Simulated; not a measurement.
# Pb2Te2, a composed functional: a self-consistent calculation at fixed positions

Program: an electronic-structure code (development build), plane waves with its own PAW datasets. The cell is strained, with displaced atoms. It was generated, and needn't be a real material.

## Input

Lengths are in Å, energies in eV and positions fractional. Keys for the starting density, mixing and convergence are left out.

```yaml
crystal:
  lattice:
    - [-6.427023, 3.199973, 3.302235]
    - [3.208883, 0.040962, 3.252016]
    - [3.233969, 3.225011, 0.015876]
  atoms:
    - { symbol: Pb, position: [0.00906, 0.013367, 0.97743] }
    - { symbol: Pb, position: [0.488682, 0.460959, 0.419797] }
    - { symbol: Te, position: [0.288775, 0.755279, 0.797895] }
    - { symbol: Te, position: [0.76862, 0.204517, 0.299378] }
kpoints:
  mp_grid: { grid: [3, 5, 5], shift: [0.0, 0.5, 0.5] }
magnetization:
  spin_polarized: false
scf:
  occupations: { method: methfessel_paxton, width: 0.0199 }
  lower_state_search: "off"
hamiltonian:
  pseudopotentials: { kind: paw }
  xc: { exchange: { slater: 0.61, rpw86: 0.39 }, correlation: pbe }
basis:
  ecutwfc: 420
```

## Result

- Free energy: -37131.1933 eV per cell, -9282.7983 eV per atom (its zero depends on the PAW datasets)
- Energy extrapolated to zero smearing: -37131.1933 eV per cell
- Valence electrons: 60
- k-points at the start of the run: 38
- Spin: not polarised

Electrons near each atom are the smooth valence density's integral over a sphere (radii in Å: Pb 1.40, Te 1.40). The spheres may overlap, only waves up to 11 Å⁻¹ are summed, and the values aren't ionic charges.

| Atom | Electrons |
|---|---|
| Pb 1 | 11.89 |
| Pb 2 | 12.03 |
| Te 3 | 14.17 |
| Te 4 | 14.07 |

Long-wave Fourier components of the smooth valence density, as its integral over the cell times exp(-iG·r), in electrons:

| h k l | d, Å | Re | Im |
|---|---|---|---|
| 1 0 0 | 7.481 | -1.80 | -1.22 |
| 0 1 0 | 3.896 | 3.80 | -2.55 |
| 1 -1 -1 | 3.894 | -0.11 | 4.74 |
| 0 0 1 | 3.873 | 0.94 | -3.09 |
| 0 1 1 | 3.753 | -5.93 | 10.6 |
| 2 0 0 | 3.740 | -2.69 | 8.00 |
| 1 0 -1 | 3.729 | -4.89 | -8.29 |
| 1 -1 0 | 3.690 | -3.13 | 5.28 |
| 1 1 0 | 3.260 | 35.2 | 0.30 |
| 2 -1 -1 | 3.217 | 34.0 | -9.48 |
| 1 0 1 | 3.208 | 32.1 | -4.38 |
| 1 1 1 | 2.991 | 6.10 | -6.85 |
| 2 0 -1 | 2.976 | 2.64 | 0.63 |
| 2 -1 0 | 2.927 | -0.50 | 0.83 |

This state isn't known to be the ground state.
